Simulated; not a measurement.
# TlIr, PBE: a self-consistent calculation at fixed positions

Program: an electronic-structure code (development build), plane waves with its own PAW datasets. The cell is a known structure type with other elements put in, then strained and with its atoms displaced. It was generated, and needn't be a real material.

## Input

Lengths are in Å, energies in eV and positions fractional. Keys for the starting density, mixing and convergence are left out.

```yaml
crystal:
  lattice:
    - [3.632148, -0.093013, -0.094208]
    - [-0.093013, 3.57521, -0.090761]
    - [-0.094208, -0.090761, 3.491631]
  atoms:
    - { symbol: Tl, position: [0.50677, 0.481777, 0.503093] }
    - { symbol: Ir, position: [0.023341, 0.010447, 0.013293] }
kpoints:
  mp_grid: { grid: [5, 5, 5], shift: [0.5, 0.0, 0.0] }
magnetization:
  spin_polarized: false
scf:
  occupations: { method: gaussian, width: 0.099 }
  lower_state_search: "off"
hamiltonian:
  pseudopotentials: { kind: paw }
  xc: pbe
basis:
  ecutwfc: 420
```

## Result

- Free energy: -23377.6006 eV per cell, -11688.8003 eV per atom (its zero depends on the PAW datasets)
- Energy extrapolated to zero smearing: -23377.5961 eV per cell
- Valence electrons: 30
- k-points at the start of the run: 63
- Spin: not polarised

Electrons near each atom are the smooth valence density's integral over a sphere (radii in Å: Tl 1.40, Ir 1.40). The spheres may overlap, only waves up to 11 Å⁻¹ are summed, and the values aren't ionic charges.

| Atom | Electrons |
|---|---|
| Tl 1 | 11.23 |
| Ir 2 | 15.56 |

Long-wave Fourier components of the smooth valence density, as its integral over the cell times exp(-iG·r), in electrons:

| h k l | d, Å | Re | Im |
|---|---|---|---|
| 1 0 0 | 3.624 | 3.33 | -1.36 |
| 0 1 0 | 3.568 | 3.44 | -1.70 |
| 0 0 1 | 3.484 | 3.33 | -0.80 |
| 1 -1 0 | 2.614 | 14.3 | -1.60 |
| 1 0 -1 | 2.584 | 14.1 | -0.67 |
| 0 1 -1 | 2.562 | 14.0 | 0.90 |
| 1 1 0 | 2.477 | 13.2 | -1.30 |
| 1 0 1 | 2.446 | 12.9 | -2.12 |
| 0 1 1 | 2.429 | 12.9 | -0.66 |
| 1 1 -1 | 2.094 | 2.00 | -1.19 |
| 1 -1 -1 | 2.091 | 2.07 | 0.59 |
| 1 -1 1 | 2.090 | 2.01 | -0.29 |
| 1 1 1 | 1.951 | 1.58 | -1.79 |
| 2 0 0 | 1.812 | 7.62 | -1.63 |

This state isn't known to be the ground state.
